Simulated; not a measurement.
# NaAlCs2Cl6, a composed functional: a self-consistent calculation at fixed positions

Program: an electronic-structure code (development build), plane waves with its own PAW datasets. The cell is a known structure type with other elements put in, then strained and with its atoms displaced. It was generated, and needn't be a real material.

## Input

Lengths are in Å, energies in eV and positions fractional. Keys for the starting density, mixing and convergence are left out.

```yaml
crystal:
  lattice:
    - [-0.025939, 5.37081, 5.282467]
    - [5.305313, -0.016643, 5.273172]
    - [5.239553, 5.295755, 0.049116]
  atoms:
    - { symbol: Na, position: [0.018338, 0.982152, 0.999914] }
    - { symbol: Al, position: [0.48544, 0.502422, 0.522345] }
    - { symbol: Cs, position: [0.25395, 0.244687, 0.264069] }
    - { symbol: Cs, position: [0.754754, 0.764739, 0.746579] }
    - { symbol: Cl, position: [0.772671, 0.250353, 0.24502] }
    - { symbol: Cl, position: [0.242967, 0.759578, 0.254279] }
    - { symbol: Cl, position: [0.252107, 0.73732, 0.758148] }
    - { symbol: Cl, position: [0.750619, 0.235888, 0.756371] }
    - { symbol: Cl, position: [0.238464, 0.257424, 0.749255] }
    - { symbol: Cl, position: [0.752704, 0.75178, 0.242059] }
kpoints:
  mp_grid: { grid: [3, 3, 3], shift: [0.0, 0.5, 0.5] }
magnetization:
  spin_polarized: false
scf:
  occupations: { method: fermi_dirac, width: 0.0189 }
  lower_state_search: "off"
hamiltonian:
  pseudopotentials: { kind: paw }
  xc: { exchange: r2scan, correlation: pbesol }
basis:
  ecutwfc: 500
```

## Result

- Free energy: -19963.3909 eV per cell, -1996.3391 eV per atom (its zero depends on the PAW datasets)
- Energy extrapolated to zero smearing: -19963.3909 eV per cell
- Valence electrons: 72
- k-points at the start of the run: 14
- Spin: not polarised

Electrons near each atom are the smooth valence density's integral over a sphere (radii in Å: Na 1.40, Al 1.40, Cs 1.40, Cl 1.28). The spheres may overlap, only waves up to 11 Å⁻¹ are summed, and the values aren't ionic charges.

| Atom | Electrons |
|---|---|
| Na 1 | 8.38 |
| Al 2 | 1.37 |
| Cs 3 | 6.68 |
| Cs 4 | 6.68 |
| Cl 5 | 6.21 |
| Cl 6 | 6.22 |
| Cl 7 | 6.24 |
| Cl 8 | 6.21 |
| Cl 9 | 6.22 |
| Cl 10 | 6.22 |

Long-wave Fourier components of the smooth valence density, as its integral over the cell times exp(-iG·r), in electrons:

| h k l | d, Å | Re | Im |
|---|---|---|---|
| 1 0 0 | 6.153 | 7.97 | -1.02 |
| 0 1 0 | 6.140 | 7.33 | 0.86 |
| 1 1 1 | 6.115 | 4.96 | 0.08 |
| 0 0 1 | 6.039 | 6.51 | 0.14 |
| 1 0 1 | 5.341 | 8.46 | -0.47 |
| 0 1 1 | 5.285 | 8.49 | 0.84 |
| 1 1 0 | 5.253 | 8.50 | 0.73 |
| 1 -1 0 | 3.789 | 7.11 | 0.02 |
| 2 1 1 | 3.766 | 6.99 | -3.68 |
| 1 2 1 | 3.740 | 7.06 | -0.05 |
| 1 1 2 | 3.724 | 7.09 | 0.07 |
| 0 1 -1 | 3.724 | 7.04 | 1.46 |
| 1 0 -1 | 3.711 | 7.11 | 0.52 |
| 2 0 1 | 3.236 | 7.37 | -1.68 |

This state isn't known to be the ground state.
